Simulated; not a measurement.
# Rh6MgP4, r2SCAN: a self-consistent calculation at fixed positions

Program: an electronic-structure code (development build), plane waves with its own PAW datasets. The cell is a known structure type with other elements put in, at an estimated volume. It was generated, and needn't be a real material.

## Input

Lengths are in Å, energies in eV and positions fractional. Keys for the starting density, mixing and convergence are left out.

```yaml
crystal:
  lattice:
    - [3.443547, 5.964397, 0.0]
    - [-3.443547, 5.964397, 0.0]
    - [0.0, 0.0, 3.522224]
  atoms:
    - { symbol: Rh, position: [0.5355, 0.929, 0.0] }
    - { symbol: Rh, position: [0.929, 0.5355, 0.0] }
    - { symbol: Rh, position: [0.5355, 0.5355, 0.0] }
    - { symbol: Rh, position: [0.1996, 0.6008, 0.5] }
    - { symbol: Rh, position: [0.6008, 0.1996, 0.5] }
    - { symbol: Rh, position: [0.1996, 0.1996, 0.5] }
    - { symbol: Mg, position: [0.0, 0.0, 0.0] }
    - { symbol: P, position: [0.8151, 0.3698, 0.5] }
    - { symbol: P, position: [0.3698, 0.8151, 0.5] }
    - { symbol: P, position: [0.8151, 0.8151, 0.5] }
    - { symbol: P, position: [0.3333, 0.3334, 0.0] }
kpoints:
  mp_grid: { grid: [3, 3, 5], shift: [0.0, 0.0, 0.0] }
magnetization:
  spin_polarized: false
scf:
  occupations: { method: fermi_dirac }
  lower_state_search: "off"
hamiltonian:
  pseudopotentials: { kind: paw }
  xc: r2scan
basis:
  ecutwfc: 500
```

## Result

- Free energy: -43463.2349 eV per cell, -3951.2032 eV per atom (its zero depends on the PAW datasets)
- Energy extrapolated to zero smearing: -43463.1574 eV per cell
- Valence electrons: 132
- k-points at the start of the run: 12
- Spin: not polarised

Electrons near each atom are the smooth valence density's integral over a sphere (radii in Å: Rh 1.40, Mg 1.40, P 1.39). The spheres may overlap, only waves up to 11 Å⁻¹ are summed, and the values aren't ionic charges.

| Atom | Electrons |
|---|---|
| Rh 1 | 16.75 |
| Rh 2 | 16.75 |
| Rh 3 | 16.75 |
| Rh 4 | 16.85 |
| Rh 5 | 16.85 |
| Rh 6 | 16.85 |
| Mg 7 | 8.92 |
| P 8 | 5.24 |
| P 9 | 5.24 |
| P 10 | 5.24 |
| P 11 | 5.66 |

Long-wave Fourier components of the smooth valence density, as the integral over the cell of the density times exp(-iG·r), in electrons:

| h k l | d, Å | Re | Im |
|---|---|---|---|
| 0 1 0 | 5.964 | -11.1 | -5.57 |
| 1 0 0 | 5.964 | -11.1 | -5.57 |
| 1 1 0 | 5.964 | -11.1 | 5.57 |
| 0 0 1 | 3.522 | 2.81 | 0.00 |
| 1 -1 0 | 3.443 | -6.53 | 0.00 |
| 1 2 0 | 3.443 | -6.53 | 0.00 |
| 2 1 0 | 3.443 | -6.53 | 0.00 |
| 0 1 1 | 3.033 | -3.49 | 20.1 |
| 0 1 -1 | 3.033 | -3.49 | 20.1 |
| 1 0 1 | 3.033 | -3.49 | 20.1 |
| 1 0 -1 | 3.033 | -3.49 | 20.1 |
| 1 1 1 | 3.033 | -3.49 | -20.1 |
| 1 1 -1 | 3.033 | -3.49 | -20.1 |
| 0 2 0 | 2.982 | 15.6 | -18.1 |

This state isn't known to be the ground state.
